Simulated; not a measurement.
# Ho2Br6, PBE: a self-consistent calculation at fixed positions

Program: an electronic-structure code (development build), plane waves with its own PAW datasets. The cell is a slab in vacuum. It was generated, and needn't be a real material.

## Input

Lengths are in Å, energies in eV and positions fractional. Keys for the starting density, mixing and convergence are left out.

```yaml
crystal:
  lattice:
    - [4.157008, 0.0, 0.0]
    - [2.268002, 12.371, 0.0]
    - [0.0, 0.0, 11.758933]
  atoms:
    - { symbol: Ho, position: [0.133172, 0.672771, 0.101084] }
    - { symbol: Ho, position: [0.827501, 0.346447, 0.26531] }
    - { symbol: Br, position: [0.294663, 0.405048, 0.091704] }
    - { symbol: Br, position: [0.769768, 0.585709, 0.25601] }
    - { symbol: Br, position: [0.404549, 0.158978, 0.244] }
    - { symbol: Br, position: [0.574204, 0.846475, 0.108947] }
    - { symbol: Br, position: [0.114669, 0.866649, 0.2479] }
    - { symbol: Br, position: [0.935048, 0.138457, 0.079085] }
kpoints:
  mp_grid: { grid: [5, 2, 1], shift: [0.0, 0.0, 0.0] }
magnetization:
  spin_polarized: false
scf:
  occupations: { method: fermi_dirac }
  lower_state_search: "off"
hamiltonian:
  pseudopotentials: { kind: paw }
  xc: pbe
basis:
  ecutwfc: 420
```

## Result

- Free energy: -39339.8046 eV per cell, -4917.4756 eV per atom (its zero depends on the PAW datasets)
- Energy extrapolated to zero smearing: -39339.0005 eV per cell
- Valence electrons: 84
- k-points at the start of the run: 6
- Spin: not polarised

Electrons near each atom are the smooth valence density's integral over a sphere (radii in Å: Ho 1.40, Br 1.40). The spheres may overlap, only waves up to 11 Å⁻¹ are summed, and the values aren't ionic charges.

| Atom | Electrons |
|---|---|
| Ho 1 | 18.89 |
| Ho 2 | 18.82 |
| Br 3 | 6.08 |
| Br 4 | 6.14 |
| Br 5 | 6.00 |
| Br 6 | 6.10 |
| Br 7 | 6.07 |
| Br 8 | 5.95 |

Long-wave Fourier components of the smooth valence density, as its integral over the cell times exp(-iG·r), in electrons:

| h k l | d, Å | Re | Im |
|---|---|---|---|
| 0 1 0 | 12.371 | -15.7 | 0.58 |
| 0 0 1 | 11.759 | 31.0 | -62.9 |
| 0 1 1 | 8.523 | -7.83 | 24.4 |
| 0 1 -1 | 8.523 | 0.00 | -1.29 |
| 0 2 0 | 6.186 | -17.9 | 2.42 |
| 0 0 2 | 5.880 | -22.8 | -29.4 |
| 0 2 1 | 5.474 | -1.49 | 3.44 |
| 0 2 -1 | 5.474 | -15.0 | -22.6 |
| 0 1 2 | 5.310 | 21.9 | 17.8 |
| 0 1 -2 | 5.310 | -8.85 | 10.2 |
| 0 2 2 | 4.261 | -8.27 | -6.50 |
| 0 2 -2 | 4.261 | 14.4 | -23.9 |
| 0 3 0 | 4.124 | 16.5 | -4.97 |
| 1 1 0 | 4.109 | 9.22 | -0.29 |

This state isn't known to be the ground state.
